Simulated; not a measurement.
# YTaBa2O6, r2SCAN with spin-orbit coupling: a self-consistent calculation at fixed positions

Program: an electronic-structure code (development build), plane waves with its own PAW datasets. The cell matches entry 7117503 of the Crystallography Open Database, at 1.010 times its volume per atom.

## Input

Lengths are in Å, energies in eV and positions fractional. Keys for the starting density, mixing and convergence are left out.

```yaml
crystal:
  lattice:
    - [0.0, 4.227623, 4.227623]
    - [4.227623, 0.0, 4.227623]
    - [4.227623, 4.227623, 0.0]
  atoms:
    - { symbol: "Y", position: [0.0, 0.0, 0.0] }
    - { symbol: Ta, position: [0.5, 0.5, 0.5] }
    - { symbol: Ba, position: [0.25, 0.25, 0.25] }
    - { symbol: Ba, position: [0.75, 0.75, 0.75] }
    - { symbol: O, position: [0.74, 0.26, 0.26] }
    - { symbol: O, position: [0.26, 0.74, 0.26] }
    - { symbol: O, position: [0.26, 0.74, 0.74] }
    - { symbol: O, position: [0.74, 0.26, 0.74] }
    - { symbol: O, position: [0.26, 0.26, 0.74] }
    - { symbol: O, position: [0.74, 0.74, 0.26] }
kpoints:
  mp_grid: { grid: [4, 4, 4], shift: [0.0, 0.0, 0.0] }
magnetization:
  noncollinear: true
  spin_orbit: true
scf:
  occupations: { method: fermi_dirac, width: 0.0537 }
hamiltonian:
  pseudopotentials: { kind: paw_fr }
  xc: r2scan
basis:
  ecutwfc: 500
```

## Result

- Free energy: -29107.8848 eV per cell, -2910.7885 eV per atom (its zero depends on the PAW datasets)
- Energy extrapolated to zero smearing: -29107.8848 eV per cell
- Valence electrons: 80
- k-points at the start of the run: 8
- Spin: spinor wavefunctions, with every site's spin moment under 0.01 μB

Electrons near each atom are the smooth valence density's integral over a sphere (radii in Å: Y 1.40, Ta 1.40, Ba 1.40, O 0.95). The spheres may overlap, only waves up to 11 Å⁻¹ are summed, and the values aren't ionic charges.

| Atom | Electrons |
|---|---|
| Y 1 | 9.25 |
| Ta 2 | 11.60 |
| Ba 3 | 7.35 |
| Ba 4 | 7.35 |
| O 5 | 5.75 |
| O 6 | 5.75 |
| O 7 | 5.75 |
| O 8 | 5.75 |
| O 9 | 5.75 |
| O 10 | 5.75 |

Long-wave Fourier components of the smooth valence density, as its integral over the cell times exp(-iG·r), in electrons:

| h k l | d, Å | Re | Im |
|---|---|---|---|
| 0 0 1 | 4.882 | -3.67 | 0.00 |
| 0 1 0 | 4.882 | -3.67 | 0.00 |
| 1 0 0 | 4.882 | -3.67 | 0.00 |
| 1 1 1 | 4.882 | -3.67 | 0.00 |
| 0 1 1 | 4.228 | 15.6 | 0.00 |
| 1 0 1 | 4.228 | 15.6 | 0.00 |
| 1 1 0 | 4.228 | 15.6 | 0.00 |
| 0 1 -1 | 2.989 | 9.42 | 0.00 |
| 1 0 -1 | 2.989 | 9.42 | 0.00 |
| 1 1 2 | 2.989 | 9.42 | 0.00 |
| 1 2 1 | 2.989 | 9.42 | 0.00 |
| 1 -1 0 | 2.989 | 9.42 | 0.00 |
| 2 1 1 | 2.989 | 9.42 | 0.00 |
| 0 1 2 | 2.549 | -0.38 | 0.00 |

This state isn't known to be the ground state.
